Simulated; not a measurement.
# C3H6, r2SCAN: a self-consistent calculation at fixed positions

Program: an electronic-structure code (development build), plane waves with its own PAW datasets. The system is an isolated atom, molecule or cluster in a periodic box.

## Input

Lengths are in Å, energies in eV and positions fractional. Keys for the starting density, mixing and convergence are left out.

```yaml
crystal:
  lattice:
    - [11.640918, 0.0, 0.0]
    - [0.0, 12.354413, 0.0]
    - [0.0, 0.0, 13.248494]
  atoms:
    - { symbol: C, position: [0.527456102, 0.55208026, 0.596965196] }
    - { symbol: C, position: [0.542482786, 0.54789024, 0.499631157] }
    - { symbol: C, position: [0.492614868, 0.453056634, 0.436867749] }
    - { symbol: H, position: [0.556563088, 0.615489498, 0.641438395] }
    - { symbol: H, position: [0.474817689, 0.489518783, 0.636576791] }
    - { symbol: H, position: [0.591922116, 0.611726541, 0.46527546] }
    - { symbol: H, position: [0.489316369, 0.474762793, 0.358561605] }
    - { symbol: H, position: [0.408077884, 0.431638777, 0.461456766] }
    - { symbol: H, position: [0.546551818, 0.384510502, 0.443420096] }
kpoints:
  mp_grid: { grid: [1, 1, 1], shift: [0.0, 0.0, 0.0] }
magnetization:
  spin_polarized: false
scf:
  occupations: { method: fermi_dirac, width: 0.0485 }
  lower_state_search: "off"
hamiltonian:
  pseudopotentials: { kind: paw }
  xc: r2scan
basis:
  ecutwfc: 500
```

## Result

- Free energy: -850.9703 eV per cell, -94.5523 eV per atom (its zero depends on the PAW datasets)
- Energy extrapolated to zero smearing: -850.9703 eV per cell
- Valence electrons: 18
- k-points at the start of the run: 1
- Spin: not polarised

Electrons near each atom are the smooth valence density's integral over a sphere (radii in Å: C 1.06, H 0.66). The spheres may overlap, only waves up to 11 Å⁻¹ are summed, and the values aren't ionic charges.

| Atom | Electrons |
|---|---|
| C 1 | 4.68 |
| C 2 | 4.64 |
| C 3 | 4.68 |
| H 4 | 0.94 |
| H 5 | 0.84 |
| H 6 | 0.89 |
| H 7 | 0.90 |
| H 8 | 0.90 |
| H 9 | 0.92 |

Long-wave Fourier components of the smooth valence density, as its integral over the cell times exp(-iG·r), in electrons:

| h k l | d, Å | Re | Im |
|---|---|---|---|
| 0 0 1 | 13.248 | -15.4 | 0.70 |
| 0 1 0 | 12.354 | -16.1 | 1.29 |
| 1 0 0 | 11.641 | -16.8 | 1.90 |
| 0 1 1 | 9.035 | 11.9 | -1.61 |
| 0 1 -1 | 9.035 | 15.6 | -0.41 |
| 1 0 1 | 8.745 | 13.7 | -2.34 |
| 1 0 -1 | 8.745 | 14.9 | -1.02 |
| 1 1 0 | 8.472 | 13.9 | -2.71 |
| 1 -1 0 | 8.472 | 16.1 | -0.44 |
| 1 1 1 | 7.138 | -9.60 | 2.67 |
| 1 1 -1 | 7.138 | -14.1 | 1.91 |
| 1 -1 1 | 7.138 | -15.0 | 1.27 |
| 1 -1 -1 | 7.138 | -12.5 | -0.23 |
| 0 0 2 | 6.624 | 9.20 | -0.35 |

This state isn't known to be the ground state.
